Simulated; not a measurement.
# Ga12P11, PBEsol: a self-consistent calculation at fixed positions

Program: an electronic-structure code (development build), plane waves with its own PAW datasets. The cell is a crystal's, with a point defect. It was generated, and needn't be a real material.

## Input

Lengths are in Å, energies in eV and positions fractional. Keys for the starting density, mixing and convergence are left out.

```yaml
crystal:
  lattice:
    - [0.0, 5.52029045, 5.52029045]
    - [5.52029045, 0.0, 5.52029045]
    - [8.28043567, 8.28043567, 0.0]
  atoms:
    - { symbol: Ga, position: [0.0, 0.0, 0.0] }
    - { symbol: Ga, position: [0.0, 0.0, 0.333333333] }
    - { symbol: Ga, position: [0.0, 0.0, 0.666666667] }
    - { symbol: Ga, position: [0.0, 0.5, 0.0] }
    - { symbol: Ga, position: [0.0, 0.5, 0.333333333] }
    - { symbol: Ga, position: [0.005755017, 0.498081661, 0.665387774], spin: 0.25 }
    - { symbol: Ga, position: [0.5, 0.0, 0.0] }
    - { symbol: Ga, position: [0.5, 0.0, 0.333333333] }
    - { symbol: Ga, position: [0.498081661, 0.005755017, 0.665387774], spin: 0.25 }
    - { symbol: Ga, position: [0.498081661, 0.498081661, 0.003836678], spin: 0.25 }
    - { symbol: Ga, position: [0.5, 0.5, 0.333333333] }
    - { symbol: Ga, position: [0.498081661, 0.498081661, 0.665387774], spin: 0.25 }
    - { symbol: P, position: [0.125, 0.125, 0.083333333] }
    - { symbol: P, position: [0.125, 0.125, 0.416666667] }
    - { symbol: P, position: [0.125, 0.125, 0.75] }
    - { symbol: P, position: [0.125, 0.625, 0.083333333] }
    - { symbol: P, position: [0.125, 0.625, 0.416666667] }
    - { symbol: P, position: [0.125, 0.625, 0.75] }
    - { symbol: P, position: [0.625, 0.125, 0.083333333] }
    - { symbol: P, position: [0.625, 0.125, 0.416666667] }
    - { symbol: P, position: [0.625, 0.125, 0.75] }
    - { symbol: P, position: [0.625, 0.625, 0.083333333] }
    - { symbol: P, position: [0.625, 0.625, 0.416666667] }
kpoints:
  mp_grid: { grid: [3, 3, 2], shift: [0.0, 0.0, 0.5] }
magnetization:
  spin_polarized: true
scf:
  occupations: { method: fermi_dirac }
hamiltonian:
  pseudopotentials: { kind: paw }
  xc: pbesol
basis:
  ecutwfc: 420
total_charge: 2
```

## Result

- Free energy: -53077.7266 eV per cell, -2307.7272 eV per atom (its zero depends on the PAW datasets)
- Energy extrapolated to zero smearing: -53077.6609 eV per cell
- Valence electrons: 209
- k-points at the start of the run: 6
- Spin: collinear, with every site's spin moment under 0.01 μB

Electrons near each atom are the smooth valence density's integral over a sphere (radii in Å: Ga 1.40, P 1.39). The spheres may overlap, only waves up to 11 Å⁻¹ are summed, and the values aren't ionic charges.

| Atom | Electrons |
|---|---|
| Ga 1 | 12.17 |
| Ga 2 | 12.17 |
| Ga 3 | 12.17 |
| Ga 4 | 12.17 |
| Ga 5 | 12.17 |
| Ga 6 | 11.97 |
| Ga 7 | 12.17 |
| Ga 8 | 12.17 |
| Ga 9 | 11.97 |
| Ga 10 | 11.97 |
| Ga 11 | 12.16 |
| Ga 12 | 11.97 |
| P 13 | 4.52 |
| P 14 | 4.52 |
| P 15 | 4.52 |
| P 16 | 4.52 |
| P 17 | 4.52 |
| P 18 | 4.52 |
| P 19 | 4.52 |
| P 20 | 4.52 |
| P 21 | 4.52 |
| P 22 | 4.51 |
| P 23 | 4.51 |

Long-wave Fourier components of the smooth valence density, as its integral over the cell times exp(-iG·r), in electrons:

| h k l | d, Å | Re | Im |
|---|---|---|---|
| 0 0 1 | 9.561 | -0.26 | -5.06 |
| 1 1 1 | 6.761 | -4.86 | -0.36 |
| 0 1 0 | 6.374 | 2.98 | -3.77 |
| 1 0 0 | 6.374 | 2.98 | -3.77 |
| 1 0 1 | 6.374 | 3.56 | 3.41 |
| 0 1 1 | 6.374 | 3.56 | 3.41 |
| 1 1 0 | 5.520 | -0.01 | 4.86 |
| 1 1 2 | 5.520 | 0.49 | -4.41 |
| 0 0 2 | 4.781 | 3.97 | -0.70 |
| 0 1 -1 | 4.638 | -2.81 | -2.48 |
| 1 0 -1 | 4.638 | -2.81 | -2.48 |
| 0 1 2 | 4.638 | -3.05 | 3.15 |
| 1 0 2 | 4.638 | -3.05 | 3.15 |
| 1 -1 0 | 3.903 | -2.80 | 0.00 |

This state isn't known to be the ground state.
